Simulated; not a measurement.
# As2Pd2Ca2, r2SCAN: a self-consistent calculation at fixed positions

Program: an electronic-structure code (development build), plane waves with its own PAW datasets. The cell is a known structure type with other elements put in, at an estimated volume. It was generated, and needn't be a real material.

## Input

Lengths are in Å, energies in eV and positions fractional. Keys for the starting density, mixing and convergence are left out.

```yaml
crystal:
  lattice:
    - [4.283447, 0.0, 0.0]
    - [-2.141723, 3.709576, 0.0]
    - [0.0, 0.0, 7.941278]
  atoms:
    - { symbol: As, position: [0.3333, 0.6667, 0.75] }
    - { symbol: As, position: [0.6666, 0.3333, 0.25] }
    - { symbol: Pd, position: [0.3333, 0.6667, 0.25] }
    - { symbol: Pd, position: [0.6666, 0.3333, 0.75] }
    - { symbol: Ca, position: [0.0, 0.0, 0.0] }
    - { symbol: Ca, position: [0.0, 0.0, 0.5] }
kpoints:
  mp_grid: { grid: [5, 5, 3], shift: [0.0, 0.0, 0.5] }
magnetization:
  spin_polarized: false
scf:
  occupations: { method: gaussian, width: 0.0312 }
  lower_state_search: "off"
hamiltonian:
  pseudopotentials: { kind: paw }
  xc: r2scan
basis:
  ecutwfc: 500
```

## Result

- Free energy: -27350.2608 eV per cell, -4558.3768 eV per atom (its zero depends on the PAW datasets)
- Energy extrapolated to zero smearing: -27350.2582 eV per cell
- Valence electrons: 86
- k-points at the start of the run: 18
- Spin: not polarised

Electrons near each atom are the smooth valence density's integral over a sphere (radii in Å: As 1.40, Pd 1.40, Ca 1.40). The spheres may overlap, only waves up to 11 Å⁻¹ are summed, and the values aren't ionic charges.

| Atom | Electrons |
|---|---|
| As 1 | 14.27 |
| As 2 | 14.27 |
| Pd 3 | 17.47 |
| Pd 4 | 17.47 |
| Ca 5 | 8.41 |
| Ca 6 | 8.41 |

Long-wave Fourier components of the smooth valence density, as the integral over the cell of the density times exp(-iG·r), in electrons:

| h k l | d, Å | Re | Im |
|---|---|---|---|
| 0 0 2 | 3.971 | -37.7 | 0.00 |
| 0 1 0 | 3.710 | -11.8 | 0.00 |
| 1 0 0 | 3.710 | -11.8 | -0.01 |
| 1 -1 0 | 3.710 | -11.8 | -0.01 |
| 0 1 1 | 3.361 | 3.22 | 0.00 |
| 0 1 -1 | 3.361 | -3.22 | 0.00 |
| 1 0 1 | 3.361 | -3.22 | 0.00 |
| 1 0 -1 | 3.361 | 3.22 | 0.00 |
| 1 -1 1 | 3.361 | 3.22 | 0.00 |
| 1 -1 -1 | 3.361 | -3.22 | 0.00 |
| 0 1 2 | 2.711 | 30.2 | 0.00 |
| 0 1 -2 | 2.711 | 30.2 | 0.00 |
| 1 0 2 | 2.711 | 30.2 | 0.01 |
| 1 0 -2 | 2.711 | 30.2 | 0.01 |

This state isn't known to be the ground state.
